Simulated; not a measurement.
# Li4H2O6, PBE: a self-consistent calculation at fixed positions

Program: an electronic-structure code (development build), plane waves with its own PAW datasets. The cell is a known structure type with other elements put in, at an estimated volume. It was generated, and needn't be a real material.

## Input

Lengths are in Å, energies in eV and positions fractional. Keys for the starting density, mixing and convergence are left out.

```yaml
crystal:
  lattice:
    - [4.196185, 2.496086, 0.0]
    - [4.196185, -2.496086, 0.0]
    - [2.612796, 0.0, -5.646841]
  atoms:
    - { symbol: Li, position: [0.6449, 0.7481, 0.1656] }
    - { symbol: Li, position: [0.2519, 0.3551, 0.3344] }
    - { symbol: Li, position: [0.3551, 0.2519, 0.8344] }
    - { symbol: Li, position: [0.7481, 0.6449, 0.6656] }
    - { symbol: H, position: [0.0657, 0.9343, 0.75] }
    - { symbol: H, position: [0.9343, 0.0657, 0.25] }
    - { symbol: O, position: [0.3213, 0.6787, 0.75] }
    - { symbol: O, position: [0.6787, 0.3213, 0.25] }
    - { symbol: O, position: [0.0824, 0.2094, 0.6873] }
    - { symbol: O, position: [0.7906, 0.9176, 0.8127] }
    - { symbol: O, position: [0.9176, 0.7906, 0.3127] }
    - { symbol: O, position: [0.2094, 0.0824, 0.1873] }
kpoints:
  mp_grid: { grid: [4, 4, 3], shift: [0.0, 0.0, 0.0] }
magnetization:
  spin_polarized: false
scf:
  occupations: { method: fermi_dirac, width: 0.0244 }
  lower_state_search: "off"
hamiltonian:
  pseudopotentials: { kind: paw }
  xc: pbe
basis:
  ecutwfc: 420
```

## Result

- Free energy: -4244.8793 eV per cell, -353.7399 eV per atom (its zero depends on the PAW datasets)
- Energy extrapolated to zero smearing: -4244.8537 eV per cell
- Valence electrons: 50
- k-points at the start of the run: 17
- Spin: not polarised

Electrons near each atom are the smooth valence density's integral over a sphere (radii in Å: Li 1.40, H 0.66, O 0.95). The spheres may overlap, only waves up to 11 Å⁻¹ are summed, and the values aren't ionic charges.

| Atom | Electrons |
|---|---|
| Li 1 | 3.54 |
| Li 2 | 3.54 |
| Li 3 | 3.54 |
| Li 4 | 3.54 |
| H 5 | 0.78 |
| H 6 | 0.78 |
| O 7 | 5.44 |
| O 8 | 5.44 |
| O 9 | 5.46 |
| O 10 | 5.46 |
| O 11 | 5.46 |
| O 12 | 5.46 |

Long-wave Fourier components of the smooth valence density, as its integral over the cell times exp(-iG·r), in electrons:

| h k l | d, Å | Re | Im |
|---|---|---|---|
| 0 1 0 | 4.175 | 5.60 | 0.00 |
| 1 0 0 | 4.175 | 5.60 | 0.00 |
| 1 1 0 | 3.808 | -0.53 | 0.00 |
| 0 1 1 | 3.801 | -0.71 | 0.00 |
| 1 0 1 | 3.801 | 0.71 | 0.00 |
| 0 1 -1 | 3.039 | 7.11 | 0.00 |
| 1 0 -1 | 3.039 | -7.11 | 0.00 |
| 1 1 2 | 2.933 | -19.3 | 0.00 |
| 0 0 2 | 2.823 | -24.5 | 0.00 |
| 0 1 2 | 2.638 | -5.23 | 0.00 |
| 1 0 2 | 2.638 | -5.23 | 0.00 |
| 1 -1 0 | 2.496 | 11.9 | 0.00 |
| 1 2 1 | 2.439 | -13.4 | 0.00 |
| 2 1 1 | 2.439 | 13.4 | 0.00 |

This state isn't known to be the ground state.
